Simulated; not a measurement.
# As2Fe2Li2, PBE: a self-consistent calculation at fixed positions

Program: an electronic-structure code (development build), plane waves with its own PAW datasets. The cell is strained, with displaced atoms. It was generated, and needn't be a real material.

## Input

Lengths are in Å, energies in eV and positions fractional. Keys for the starting density, mixing and convergence are left out.

```yaml
crystal:
  lattice:
    - [3.712115, -0.032109, -0.000183]
    - [-0.032109, 3.816276, 0.006054]
    - [-0.000306, 0.010147, 6.237973]
  atoms:
    - { symbol: As, position: [0.251491, 0.19998, 0.254213] }
    - { symbol: As, position: [0.795848, 0.761873, 0.775535] }
    - { symbol: Fe, position: [0.73609, 0.280504, 0.97618] }
    - { symbol: Fe, position: [0.221791, 0.778075, 0.998314] }
    - { symbol: Li, position: [0.195518, 0.265762, 0.628018] }
    - { symbol: Li, position: [0.830405, 0.767292, 0.357836] }
kpoints:
  mp_grid: { grid: [5, 5, 3], shift: [0.0, 0.5, 0.5] }
magnetization:
  spin_polarized: false
scf:
  occupations: { method: fermi_dirac }
  lower_state_search: "off"
hamiltonian:
  pseudopotentials: { kind: paw }
  xc: pbe
basis:
  ecutwfc: 420
```

## Result

- Free energy: -19083.8658 eV per cell, -3180.6443 eV per atom (its zero depends on the PAW datasets)
- Energy extrapolated to zero smearing: -19083.7820 eV per cell
- Valence electrons: 68
- k-points at the start of the run: 38
- Spin: not polarised

Electrons near each atom are the smooth valence density's integral over a sphere (radii in Å: As 1.40, Fe 1.40, Li 1.40). The spheres may overlap, only waves up to 11 Å⁻¹ are summed, and the values aren't ionic charges.

| Atom | Electrons |
|---|---|
| As 1 | 14.28 |
| As 2 | 14.67 |
| Fe 3 | 15.98 |
| Fe 4 | 16.16 |
| Li 5 | 2.93 |
| Li 6 | 2.91 |

Long-wave Fourier components of the smooth valence density, as its integral over the cell times exp(-iG·r), in electrons:

| h k l | d, Å | Re | Im |
|---|---|---|---|
| 0 0 1 | 6.238 | 27.7 | 2.03 |
| 0 1 0 | 3.816 | 4.28 | 0.56 |
| 1 0 0 | 3.712 | 6.04 | -0.46 |
| 0 1 1 | 3.260 | -16.1 | -0.84 |
| 0 1 -1 | 3.251 | 15.8 | 5.39 |
| 1 0 -1 | 3.190 | 19.9 | -0.53 |
| 1 0 1 | 3.190 | -18.9 | 4.73 |
| 0 0 2 | 3.119 | 2.27 | 7.50 |
| 1 -1 0 | 2.684 | 0.86 | -11.6 |
| 1 1 0 | 2.638 | 0.63 | -0.01 |
| 1 -1 -1 | 2.467 | -18.4 | -5.07 |
| 1 -1 1 | 2.463 | -21.4 | -8.09 |
| 1 1 1 | 2.432 | 16.2 | 0.95 |
| 1 1 -1 | 2.428 | 25.0 | -2.49 |

This state isn't known to be the ground state.
